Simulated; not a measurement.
# SiCs2F6, r2SCAN: a self-consistent calculation at fixed positions

Program: an electronic-structure code (development build), plane waves with its own PAW datasets. The cell is strained, with displaced atoms. It was generated, and needn't be a real material.

## Input

Lengths are in Å, energies in eV and positions fractional. Keys for the starting density, mixing and convergence are left out.

```yaml
crystal:
  lattice:
    - [-0.002417, 4.503374, 4.451701]
    - [4.479228, -0.01571, 4.464994]
    - [4.492509, 4.529948, -0.028991]
  atoms:
    - { symbol: Si, position: [0.960044, 0.998848, 0.006045] }
    - { symbol: Cs, position: [0.246422, 0.284163, 0.234094] }
    - { symbol: Cs, position: [0.738742, 0.80008, 0.717691] }
    - { symbol: F, position: [0.771765, 0.252509, 0.194175] }
    - { symbol: F, position: [0.196089, 0.803943, 0.219082] }
    - { symbol: F, position: [0.223019, 0.795419, 0.765446] }
    - { symbol: F, position: [0.846338, 0.201902, 0.756483] }
    - { symbol: F, position: [0.243538, 0.204018, 0.750307] }
    - { symbol: F, position: [0.794216, 0.810741, 0.21949] }
kpoints:
  mp_grid: { grid: [4, 4, 4], shift: [0.5, 0.0, 0.0] }
magnetization:
  spin_polarized: false
scf:
  occupations: { method: fermi_dirac, width: 0.0304 }
  lower_state_search: "off"
hamiltonian:
  pseudopotentials: { kind: paw }
  xc: r2scan
basis:
  ecutwfc: 500
```

## Result

- Free energy: -16879.0358 eV per cell, -1875.4484 eV per atom (its zero depends on the PAW datasets)
- Energy extrapolated to zero smearing: -16879.0358 eV per cell
- Valence electrons: 64
- k-points at the start of the run: 32
- Spin: not polarised

Electrons near each atom are the smooth valence density's integral over a sphere (radii in Å: Si 1.40, Cs 1.40, F 0.96). The spheres may overlap, only waves up to 11 Å⁻¹ are summed, and the values aren't ionic charges.

| Atom | Electrons |
|---|---|
| Si 1 | 5.06 |
| Cs 2 | 6.69 |
| Cs 3 | 6.70 |
| F 4 | 6.68 |
| F 5 | 6.68 |
| F 6 | 6.68 |
| F 7 | 6.77 |
| F 8 | 6.67 |
| F 9 | 6.82 |

Long-wave Fourier components of the smooth valence density, as the integral over the cell of the density times exp(-iG·r), in electrons:

| h k l | d, Å | Re | Im |
|---|---|---|---|
| 0 0 1 | 5.216 | 7.20 | 0.56 |
| 0 1 0 | 5.196 | 12.9 | -0.74 |
| 1 0 0 | 5.176 | 11.7 | -0.81 |
| 1 1 1 | 5.172 | 13.6 | -0.47 |
| 1 0 1 | 4.524 | 6.17 | 0.40 |
| 0 1 1 | 4.487 | 4.11 | 2.76 |
| 1 1 0 | 4.473 | 5.48 | 0.94 |
| 0 1 -1 | 3.196 | -2.52 | -3.35 |
| 1 1 2 | 3.190 | -2.36 | -0.23 |
| 1 -1 0 | 3.182 | -0.24 | 0.52 |
| 1 0 -1 | 3.173 | -3.34 | 0.83 |
| 2 1 1 | 3.166 | 1.15 | 3.87 |
| 1 2 1 | 3.162 | -0.52 | -0.37 |
| 1 0 2 | 2.733 | -2.45 | 1.04 |

This state isn't known to be the ground state.
